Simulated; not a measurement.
# Zr4Br4, PBE: a self-consistent calculation at fixed positions

Program: an electronic-structure code (development build), plane waves with its own PAW datasets. The cell is disordered. It was generated, and needn't be a real material.

## Input

Lengths are in Å, energies in eV and positions fractional. Keys for the starting density, mixing and convergence are left out.

```yaml
crystal:
  lattice:
    - [5.363444, -1.428984, 0.170278]
    - [0.009795, 7.071402, -0.712937]
    - [-1.44198, 0.817506, 5.387885]
  atoms:
    - { symbol: Zr, position: [0.99498, 0.832976, 0.159818] }
    - { symbol: Zr, position: [0.422473, 0.832912, 0.789061] }
    - { symbol: Zr, position: [0.958202, 0.059999, 0.636084] }
    - { symbol: Zr, position: [0.787342, 0.529385, 0.690401] }
    - { symbol: Br, position: [0.491886, 0.232116, 0.96182] }
    - { symbol: Br, position: [0.218631, 0.454581, 0.530309] }
    - { symbol: Br, position: [0.466169, 0.56789, 0.198884] }
    - { symbol: Br, position: [0.452625, 0.134517, 0.411055] }
kpoints:
  mp_grid: { grid: [4, 3, 4], shift: [0.5, 0.0, 0.5] }
magnetization:
  spin_polarized: false
scf:
  occupations: { method: fermi_dirac }
  lower_state_search: "off"
hamiltonian:
  pseudopotentials: { kind: paw }
  xc: pbe
basis:
  ecutwfc: 420
```

## Result

- Free energy: -27867.2739 eV per cell, -3483.4092 eV per atom (its zero depends on the PAW datasets)
- Energy extrapolated to zero smearing: -27867.1097 eV per cell
- Valence electrons: 76
- k-points at the start of the run: 24
- Spin: not polarised

Electrons near each atom are the smooth valence density's integral over a sphere (radii in Å: Zr 1.40, Br 1.40). The spheres may overlap, only waves up to 11 Å⁻¹ are summed, and the values aren't ionic charges.

| Atom | Electrons |
|---|---|
| Zr 1 | 9.84 |
| Zr 2 | 9.88 |
| Zr 3 | 9.86 |
| Zr 4 | 9.82 |
| Br 5 | 6.19 |
| Br 6 | 6.21 |
| Br 7 | 6.17 |
| Br 8 | 6.19 |

Long-wave Fourier components of the smooth valence density, as its integral over the cell times exp(-iG·r), in electrons:

| h k l | d, Å | Re | Im |
|---|---|---|---|
| 0 1 0 | 6.866 | 3.33 | 6.50 |
| 0 0 1 | 5.450 | -4.95 | 11.5 |
| 1 0 0 | 5.193 | -2.04 | -0.54 |
| 1 -1 0 | 4.765 | 5.98 | -7.87 |
| 1 0 -1 | 4.345 | -0.47 | 0.46 |
| 0 1 -1 | 4.308 | 0.98 | 6.71 |
| 0 1 1 | 4.230 | 2.98 | 7.63 |
| 1 -1 -1 | 4.051 | 3.81 | 0.78 |
| 1 1 0 | 3.712 | 5.48 | 0.47 |
| 0 2 0 | 3.433 | 5.65 | -0.26 |
| 1 1 -1 | 3.382 | -13.5 | 5.50 |
| 1 0 1 | 3.361 | -9.56 | -1.01 |
| 1 -2 0 | 3.272 | 1.43 | 2.97 |
| 1 -1 1 | 3.254 | -5.50 | -11.6 |

This state isn't known to be the ground state.
